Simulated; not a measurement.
# V2Ni4, PBEsol with spin-orbit coupling: a self-consistent calculation at fixed positions

Program: an electronic-structure code (development build), plane waves with its own PAW datasets. The cell is a known structure type with other elements put in, at an estimated volume. It was generated, and needn't be a real material.

## Input

Lengths are in Å, energies in eV and positions fractional. Keys for the starting density, mixing and convergence are left out.

```yaml
crystal:
  lattice:
    - [0.0, 3.4413345, 3.4413345]
    - [3.4413345, 0.0, 3.4413345]
    - [3.4413345, 3.4413345, 0.0]
  atoms:
    - { symbol: V, position: [0.0, 0.0, 0.0], spin: 2, spin_axis: [0.0, 0.70711, 0.70711] }
    - { symbol: V, position: [0.25, 0.25, 0.25], spin: 2, spin_axis: [0.0, 0.70711, 0.70711] }
    - { symbol: Ni, position: [0.625, 0.625, 0.625], spin: 2, spin_axis: [0.0, 0.70711, 0.70711] }
    - { symbol: Ni, position: [0.125, 0.625, 0.625], spin: 2, spin_axis: [0.0, 0.70711, 0.70711] }
    - { symbol: Ni, position: [0.625, 0.625, 0.125], spin: 2, spin_axis: [0.0, 0.70711, 0.70711] }
    - { symbol: Ni, position: [0.625, 0.125, 0.625], spin: 2, spin_axis: [0.0, 0.70711, 0.70711] }
kpoints:
  mp_grid: { grid: [5, 5, 5], shift: [0.0, 0.0, 0.0] }
magnetization:
  noncollinear: true
  spin_orbit: true
scf:
  occupations: { method: gaussian, width: 0.0813 }
hamiltonian:
  pseudopotentials: { kind: paw_fr }
  xc: pbesol
basis:
  ecutwfc: 420
```

## Result

- Free energy: -28991.1062 eV per cell, -4831.8510 eV per atom (its zero depends on the PAW datasets)
- Energy extrapolated to zero smearing: -28991.0873 eV per cell
- Valence electrons: 98
- k-points at the start of the run: 27
- Spin: spinor wavefunctions
- Total spin moment of the cell: about (0.0, 2.6, 2.6) μB

Electrons near each atom are the smooth valence density's integral over a sphere (radii in Å: V 1.40, Ni 1.38). The spheres may overlap, only waves up to 11 Å⁻¹ are summed, and the values aren't ionic charges. The spin moments are the program's own, under a smooth weight round each atom that overlaps its neighbours', so an atom can show some of a neighbour's spin and they needn't add up to the total.

| Atom | Electrons | Spin moment (x, y, z), μB |
|---|---|---|
| V 1 | 11.77 | 0.00, 0.88, 0.88 |
| V 2 | 11.77 | 0.00, 0.88, 0.88 |
| Ni 3 | 17.89 | 0.00, 0.11, 0.11 |
| Ni 4 | 17.89 | 0.00, 0.11, 0.11 |
| Ni 5 | 17.89 | 0.00, 0.11, 0.11 |
| Ni 6 | 17.89 | 0.00, 0.11, 0.11 |

Long-wave Fourier components of the smooth valence density, as the integral over the cell of the density times exp(-iG·r), in electrons:

| h k l | d, Å | Re | Im |
|---|---|---|---|
| 0 0 1 | 3.974 | -11.7 | 11.7 |
| 0 1 0 | 3.974 | -11.7 | 11.7 |
| 1 0 0 | 3.974 | -11.7 | 11.7 |
| 1 1 1 | 3.974 | -11.7 | -11.7 |
| 0 1 -1 | 2.433 | 13.9 | 0.00 |
| 1 0 -1 | 2.433 | 13.9 | 0.00 |
| 1 1 2 | 2.433 | 13.9 | 0.00 |
| 1 2 1 | 2.433 | 13.9 | 0.00 |
| 1 -1 0 | 2.433 | 13.9 | 0.00 |
| 2 1 1 | 2.433 | 13.9 | 0.00 |
| 0 1 2 | 2.075 | 21.1 | 21.1 |
| 0 2 1 | 2.075 | 21.1 | 21.1 |
| 1 0 2 | 2.075 | 21.1 | 21.1 |
| 1 1 -1 | 2.075 | 21.1 | -21.1 |

This state isn't known to be the ground state.
